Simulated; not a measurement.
# I2CH2, HSE06: a self-consistent calculation at fixed positions

Program: an electronic-structure code (development build), plane waves with its own PAW datasets. The cell is strained, with displaced atoms. It was generated, and needn't be a real material.

## Input

Lengths are in Å, energies in eV and positions fractional. Keys for the starting density, mixing and convergence are left out.

```yaml
crystal:
  lattice:
    - [-3.678289, -0.003005, 2.392774]
    - [3.683938, -0.000736, 2.401477]
    - [0.004853, 6.612037, 2.391972]
  atoms:
    - { symbol: I, position: [0.102855, 0.111895, 0.246702] }
    - { symbol: I, position: [0.389047, 0.380141, 0.716569] }
    - { symbol: C, position: [0.992388, 0.992979, 0.016138] }
    - { symbol: H, position: [0.743537, 0.988061, 0.01364] }
    - { symbol: H, position: [0.975355, 0.766943, 0.013475] }
kpoints:
  mp_grid: { grid: [3, 3, 2], shift: [0, 0, 0] }
magnetization:
  spin_polarized: false
scf:
  occupations: { method: fermi_dirac }
hamiltonian:
  pseudopotentials: { kind: paw }
  xc: hse06
basis:
  ecutwfc: 420
```

## Result

The hybrid ran on the mesh above. Its free energy and density were then corrected to a 5×5×3 mesh, by adding the change that a PBE run showed between the two meshes.

- Free energy: -15316.4899 eV per cell, -3063.2980 eV per atom (its zero depends on the PAW datasets)
- Valence electrons: 40
- k-points at the start of the run: 10
- Spin: not polarised

Electrons near each atom are the smooth valence density's integral over a sphere (radii in Å: I 1.40, C 1.06, H 0.66). The spheres may overlap, only waves up to 11 Å⁻¹ are summed, and the values aren't ionic charges.

| Atom | Electrons |
|---|---|
| I 1 | 15.39 |
| I 2 | 15.05 |
| C 3 | 4.47 |
| H 4 | 0.88 |
| H 5 | 1.05 |

Long-wave Fourier components of the smooth valence density, as its integral over the cell times exp(-iG·r), in electrons:

| h k l | d, Å | Re | Im |
|---|---|---|---|
| 0 0 1 | 6.614 | 2.43 | -0.77 |
| 0 1 0 | 3.849 | 4.05 | -15.2 |
| 0 1 1 | 3.847 | 5.99 | -15.7 |
| 1 0 0 | 3.842 | 3.90 | -14.0 |
| 1 0 1 | 3.839 | 6.03 | -16.6 |
| 1 -1 0 | 3.681 | 26.3 | 0.04 |
| 0 0 2 | 3.307 | -17.3 | -5.66 |
| 1 -1 -1 | 3.217 | -0.35 | 0.67 |
| 1 -1 1 | 3.216 | 2.01 | -0.34 |
| 0 1 -1 | 2.973 | 4.33 | 17.2 |
| 1 0 -1 | 2.970 | 4.31 | 17.9 |
| 0 1 2 | 2.970 | -1.01 | 15.6 |
| 1 0 2 | 2.966 | -0.92 | 14.9 |
| 1 -1 -2 | 2.461 | -13.7 | 4.13 |

This state isn't known to be the ground state.
